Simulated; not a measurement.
# ZnY, PBE: a self-consistent calculation at fixed positions

Program: an electronic-structure code (development build), plane waves with its own PAW datasets. The cell matches entry 1541248 of the Crystallography Open Database, at 0.966 times its volume per atom.

## Input

Lengths are in Å, energies in eV and positions fractional. Keys for the starting density, mixing and convergence are left out.

```yaml
crystal:
  lattice:
    - [3.536334, 0.0, 0.0]
    - [0.0, 3.536334, 0.0]
    - [0.0, 0.0, 3.536334]
  atoms:
    - { symbol: Zn, position: [0.5, 0.5, 0.5] }
    - { symbol: "Y", position: [0.0, 0.0, 0.0] }
kpoints:
  mp_grid: { grid: [5, 5, 5], shift: [0.5, 0.5, 0.5] }
magnetization:
  spin_polarized: false
scf:
  occupations: { method: fermi_dirac, width: 0.0808 }
  lower_state_search: "off"
hamiltonian:
  pseudopotentials: { kind: paw }
  xc: pbe
basis:
  ecutwfc: 420
```

## Result

- Free energy: -7168.4468 eV per cell, -3584.2234 eV per atom (its zero depends on the PAW datasets)
- Energy extrapolated to zero smearing: -7168.4202 eV per cell
- Valence electrons: 23
- k-points at the start of the run: 10
- Spin: not polarised

Electrons near each atom are the smooth valence density's integral over a sphere (radii in Å: Zn 1.40, Y 1.40). The spheres may overlap, only waves up to 11 Å⁻¹ are summed, and the values aren't ionic charges.

| Atom | Electrons |
|---|---|
| Zn 1 | 11.32 |
| Y 2 | 8.93 |

Long-wave Fourier components of the smooth valence density, as its integral over the cell times exp(-iG·r), in electrons:

| h k l | d, Å | Re | Im |
|---|---|---|---|
| 0 0 1 | 3.536 | -3.02 | 0.00 |
| 0 1 0 | 3.536 | -3.02 | 0.00 |
| 1 0 0 | 3.536 | -3.02 | 0.00 |
| 0 1 1 | 2.501 | 11.6 | 0.00 |
| 0 1 -1 | 2.501 | 11.6 | 0.00 |
| 1 0 1 | 2.501 | 11.6 | 0.00 |
| 1 0 -1 | 2.501 | 11.6 | 0.00 |
| 1 1 0 | 2.501 | 11.6 | 0.00 |
| 1 -1 0 | 2.501 | 11.6 | 0.00 |
| 1 1 1 | 2.042 | -3.35 | 0.00 |
| 1 1 -1 | 2.042 | -3.35 | 0.00 |
| 1 -1 1 | 2.042 | -3.35 | 0.00 |
| 1 -1 -1 | 2.042 | -3.35 | 0.00 |
| 0 0 2 | 1.768 | 7.85 | 0.00 |

This state isn't known to be the ground state.
